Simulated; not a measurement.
# Lu2Ge4, a composed functional: a self-consistent calculation at fixed positions

Program: an electronic-structure code (development build), plane waves with its own PAW datasets. The cell is a known structure type with other elements put in, at an estimated volume. It was generated, and needn't be a real material.

## Input

Lengths are in Å, energies in eV and positions fractional. Keys for the starting density, mixing and convergence are left out.

```yaml
crystal:
  lattice:
    - [-2.124438, 3.479527, 4.080439]
    - [4.248877, 0.0, 0.0]
    - [2.124438, 3.479527, -4.080439]
  atoms:
    - { symbol: Lu, position: [0.8116, 0.5616, 0.6884] }
    - { symbol: Lu, position: [0.1884, 0.4384, 0.3116] }
    - { symbol: Ge, position: [0.2117, 0.1608, 0.8901] }
    - { symbol: Ge, position: [0.6099, 0.1608, 0.2883] }
    - { symbol: Ge, position: [0.7883, 0.8392, 0.1099] }
    - { symbol: Ge, position: [0.3901, 0.8392, 0.7117] }
kpoints:
  mp_grid: { grid: [4, 5, 4], shift: [0.5, 0.5, 0.5] }
magnetization:
  spin_polarized: false
scf:
  occupations: { method: fermi_dirac, width: 0.0293 }
  lower_state_search: "off"
hamiltonian:
  pseudopotentials: { kind: paw }
  xc: { exchange: r2scan, correlation: pbe }
basis:
  ecutwfc: 500
```

## Result

- Free energy: -46694.2446 eV per cell, -7782.3741 eV per atom (its zero depends on the PAW datasets)
- Energy extrapolated to zero smearing: -46694.2413 eV per cell
- Valence electrons: 106
- k-points at the start of the run: 26
- Spin: not polarised

Electrons near each atom are the smooth valence density's integral over a sphere (radii in Å: Lu 1.40, Ge 1.40). The spheres may overlap, only waves up to 11 Å⁻¹ are summed, and the values aren't ionic charges.

| Atom | Electrons |
|---|---|
| Lu 1 | 22.86 |
| Lu 2 | 22.86 |
| Ge 3 | 13.09 |
| Ge 4 | 13.09 |
| Ge 5 | 13.09 |
| Ge 6 | 13.09 |

Long-wave Fourier components of the smooth valence density, as its integral over the cell times exp(-iG·r), in electrons:

| h k l | d, Å | Re | Im |
|---|---|---|---|
| 0 0 1 | 5.295 | -3.40 | 0.00 |
| 1 0 0 | 5.295 | 3.40 | 0.00 |
| 1 0 -1 | 4.080 | 8.93 | 0.00 |
| 0 1 0 | 3.769 | -12.5 | 0.00 |
| 1 -1 -1 | 3.769 | -12.5 | 0.00 |
| 1 0 1 | 3.479 | -3.44 | 0.00 |
| 0 1 -1 | 2.711 | 32.8 | 0.00 |
| 1 1 0 | 2.711 | -32.8 | 0.00 |
| 1 -1 -2 | 2.711 | 32.8 | 0.00 |
| 2 -1 -1 | 2.711 | -32.8 | 0.00 |
| 0 0 2 | 2.648 | -35.0 | 0.00 |
| 2 0 0 | 2.648 | -35.0 | 0.00 |
| 0 1 2 | 2.557 | 43.5 | 0.00 |
| 1 1 1 | 2.557 | 43.5 | 0.00 |

This state isn't known to be the ground state.
